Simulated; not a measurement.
# HfH2, r2SCAN: a self-consistent calculation at fixed positions

Program: an electronic-structure code (development build), plane waves with its own PAW datasets. The cell is a known structure type with other elements put in, at an estimated volume. It was generated, and needn't be a real material.

## Input

Lengths are in Å, energies in eV and positions fractional. Keys for the starting density, mixing and convergence are left out.

```yaml
crystal:
  lattice:
    - [0.0, 2.539837, 2.539837]
    - [2.539837, 0.0, 2.539837]
    - [2.539837, 2.539837, 0.0]
  atoms:
    - { symbol: Hf, position: [0.0, 0.0, 0.0] }
    - { symbol: H, position: [0.25, 0.25, 0.25] }
    - { symbol: H, position: [0.75, 0.75, 0.75] }
kpoints:
  mp_grid: { grid: [6, 6, 6], shift: [0.0, 0.0, 0.0] }
magnetization:
  spin_polarized: false
scf:
  occupations: { method: fermi_dirac }
  lower_state_search: "off"
hamiltonian:
  pseudopotentials: { kind: paw }
  xc: r2scan
basis:
  ecutwfc: 500
```

## Result

- Free energy: -15765.9607 eV per cell, -5255.3202 eV per atom (its zero depends on the PAW datasets)
- Energy extrapolated to zero smearing: -15765.9420 eV per cell
- Valence electrons: 28
- k-points at the start of the run: 16
- Spin: not polarised

Electrons near each atom are the smooth valence density's integral over a sphere (radii in Å: Hf 1.40, H 0.66). The spheres may overlap, only waves up to 11 Å⁻¹ are summed, and the values aren't ionic charges.

| Atom | Electrons |
|---|---|
| Hf 1 | 23.76 |
| H 2 | 0.68 |
| H 3 | 0.68 |

Long-wave Fourier components of the smooth valence density, as its integral over the cell times exp(-iG·r), in electrons:

| h k l | d, Å | Re | Im |
|---|---|---|---|
| 0 0 1 | 2.933 | 17.0 | 0.00 |
| 0 1 0 | 2.933 | 17.0 | 0.00 |
| 1 0 0 | 2.933 | 17.0 | 0.00 |
| 1 1 1 | 2.933 | 17.0 | 0.00 |
| 0 1 1 | 2.540 | 14.2 | 0.00 |
| 1 0 1 | 2.540 | 14.2 | 0.00 |
| 1 1 0 | 2.540 | 14.2 | 0.00 |
| 0 1 -1 | 1.796 | 11.4 | 0.00 |
| 1 0 -1 | 1.796 | 11.4 | 0.00 |
| 1 1 2 | 1.796 | 11.4 | 0.00 |
| 1 2 1 | 1.796 | 11.4 | 0.00 |
| 1 -1 0 | 1.796 | 11.4 | 0.00 |
| 2 1 1 | 1.796 | 11.4 | 0.00 |
| 0 1 2 | 1.532 | 8.17 | 0.00 |

This state isn't known to be the ground state.
